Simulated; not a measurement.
# Mg2, PBE0: a self-consistent calculation at fixed positions

Program: an electronic-structure code (development build), plane waves with its own PAW datasets. The system is an isolated atom, molecule or cluster in a periodic box.

## Input

Lengths are in Å, energies in eV and positions fractional. Keys for the starting density, mixing and convergence are left out.

```yaml
crystal:
  lattice:
    - [11.197651, 0.0, 0.0]
    - [0.0, 11.197651, 0.0]
    - [0.0, 0.0, 11.197651]
  atoms:
    - { symbol: Mg, position: [0.5, 0.5, 0.390143908], spin: 1.0 }
    - { symbol: Mg, position: [0.5, 0.5, 0.609856092], spin: 1.0 }
kpoints:
  mp_grid: { grid: [1, 1, 1], shift: [0, 0, 0] }
magnetization:
  spin_polarized: true
scf:
  occupations: { method: gaussian, width: 0.1043 }
hamiltonian:
  pseudopotentials: { kind: paw }
  xc: pbe0
basis:
  ecutwfc: 420
```

## Result

- Free energy: -3844.5515 eV per cell, -1922.2758 eV per atom (its zero depends on the PAW datasets)
- Valence electrons: 20
- k-points at the start of the run: 1
- Spin: collinear, with every site's spin moment under 0.01 μB

Electrons near each atom are the smooth valence density's integral over a sphere (radii in Å: Mg 1.40). The spheres may overlap, only waves up to 11 Å⁻¹ are summed, and the values aren't ionic charges.

| Atom | Electrons |
|---|---|
| Mg 1 | 8.84 |
| Mg 2 | 8.84 |

Long-wave Fourier components of the smooth valence density, as its integral over the cell times exp(-iG·r), in electrons:

| h k l | d, Å | Re | Im |
|---|---|---|---|
| 0 0 1 | 11.198 | -14.7 | 0.00 |
| 0 1 0 | 11.198 | -19.3 | 0.00 |
| 1 0 0 | 11.198 | -19.3 | 0.00 |
| 0 1 1 | 7.918 | 14.2 | 0.00 |
| 0 1 -1 | 7.918 | 14.2 | 0.00 |
| 1 0 1 | 7.918 | 14.2 | 0.00 |
| 1 0 -1 | 7.918 | 14.2 | 0.00 |
| 1 1 0 | 7.918 | 18.6 | 0.00 |
| 1 -1 0 | 7.918 | 18.6 | 0.00 |
| 1 1 1 | 6.465 | -13.8 | 0.00 |
| 1 1 -1 | 6.465 | -13.8 | 0.00 |
| 1 -1 1 | 6.465 | -13.8 | 0.00 |
| 1 -1 -1 | 6.465 | -13.8 | 0.00 |
| 0 0 2 | 5.599 | 3.08 | 0.00 |

This state isn't known to be the ground state.
